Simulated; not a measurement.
# Tb8Tl4, a composed functional: a self-consistent calculation at fixed positions

Program: an electronic-structure code (development build), plane waves with its own PAW datasets. The cell is disordered. It was generated, and needn't be a real material.

## Input

Lengths are in Å, energies in eV and positions fractional. Keys for the starting density, mixing and convergence are left out.

```yaml
crystal:
  lattice:
    - [6.665162, -0.681699, -1.286604]
    - [0.64755, 7.79753, 0.284722]
    - [-0.097421, -1.058127, 6.299517]
  atoms:
    - { symbol: Tb, position: [0.103285, 0.141735, 0.858999] }
    - { symbol: Tb, position: [0.868971, 0.061895, 0.341763] }
    - { symbol: Tb, position: [0.424635, 0.683541, 0.016107] }
    - { symbol: Tb, position: [0.769883, 0.404105, 0.699119] }
    - { symbol: Tl, position: [0.788097, 0.600762, 0.335193] }
    - { symbol: Tl, position: [0.079263, 0.463107, 0.148618] }
    - { symbol: Tl, position: [0.353059, 0.450139, 0.502405] }
    - { symbol: Tl, position: [0.297021, 0.00068, 0.24868] }
    - { symbol: Tb, position: [0.946789, 0.773999, 0.958593] }
    - { symbol: Tb, position: [0.543799, 0.2961, 0.093819] }
    - { symbol: Tb, position: [0.616532, 0.004553, 0.711229] }
    - { symbol: Tb, position: [0.186598, 0.792721, 0.567745] }
kpoints:
  mp_grid: { grid: [3, 3, 3], shift: [0.0, 0.0, 0.5] }
magnetization:
  spin_polarized: false
scf:
  occupations: { method: fermi_dirac, width: 0.1397 }
  lower_state_search: "off"
hamiltonian:
  pseudopotentials: { kind: paw }
  xc: { exchange: { rpbe: 0.27, rpw86: 0.73 }, correlation: pbe }
basis:
  ecutwfc: 420
```

## Result

- Free energy: -125944.4134 eV per cell, -10495.3678 eV per atom (its zero depends on the PAW datasets)
- Energy extrapolated to zero smearing: -125939.7693 eV per cell
- Valence electrons: 204
- k-points at the start of the run: 14
- Spin: not polarised

Electrons near each atom are the smooth valence density's integral over a sphere (radii in Å: Tb 1.40, Tl 1.40). The spheres may overlap, only waves up to 11 Å⁻¹ are summed, and the values aren't ionic charges.

| Atom | Electrons |
|---|---|
| Tb 1 | 17.04 |
| Tb 2 | 16.96 |
| Tb 3 | 16.96 |
| Tb 4 | 17.01 |
| Tl 5 | 11.56 |
| Tl 6 | 11.62 |
| Tl 7 | 11.46 |
| Tl 8 | 11.54 |
| Tb 9 | 17.07 |
| Tb 10 | 17.01 |
| Tb 11 | 16.96 |
| Tb 12 | 17.05 |

Long-wave Fourier components of the smooth valence density, as its integral over the cell times exp(-iG·r), in electrons:

| h k l | d, Å | Re | Im |
|---|---|---|---|
| 0 1 0 | 7.753 | 5.05 | 3.31 |
| 1 0 0 | 6.697 | 8.22 | 2.84 |
| 0 0 1 | 6.220 | 13.4 | 1.70 |
| 0 1 -1 | 5.214 | -4.27 | -8.58 |
| 1 -1 0 | 5.200 | -5.53 | -13.4 |
| 1 0 -1 | 5.060 | 3.77 | -5.94 |
| 1 1 0 | 4.945 | 26.0 | 4.55 |
| 0 1 1 | 4.555 | -5.01 | 8.19 |
| 1 1 -1 | 4.387 | -17.4 | -3.78 |
| 1 0 1 | 4.180 | -8.96 | -3.56 |
| 1 -1 -1 | 4.102 | 15.3 | 7.62 |
| 1 -1 1 | 3.886 | 12.8 | -13.5 |
| 0 2 0 | 3.876 | 6.16 | -2.01 |
| 0 2 -1 | 3.514 | -21.1 | -1.79 |

This state isn't known to be the ground state.
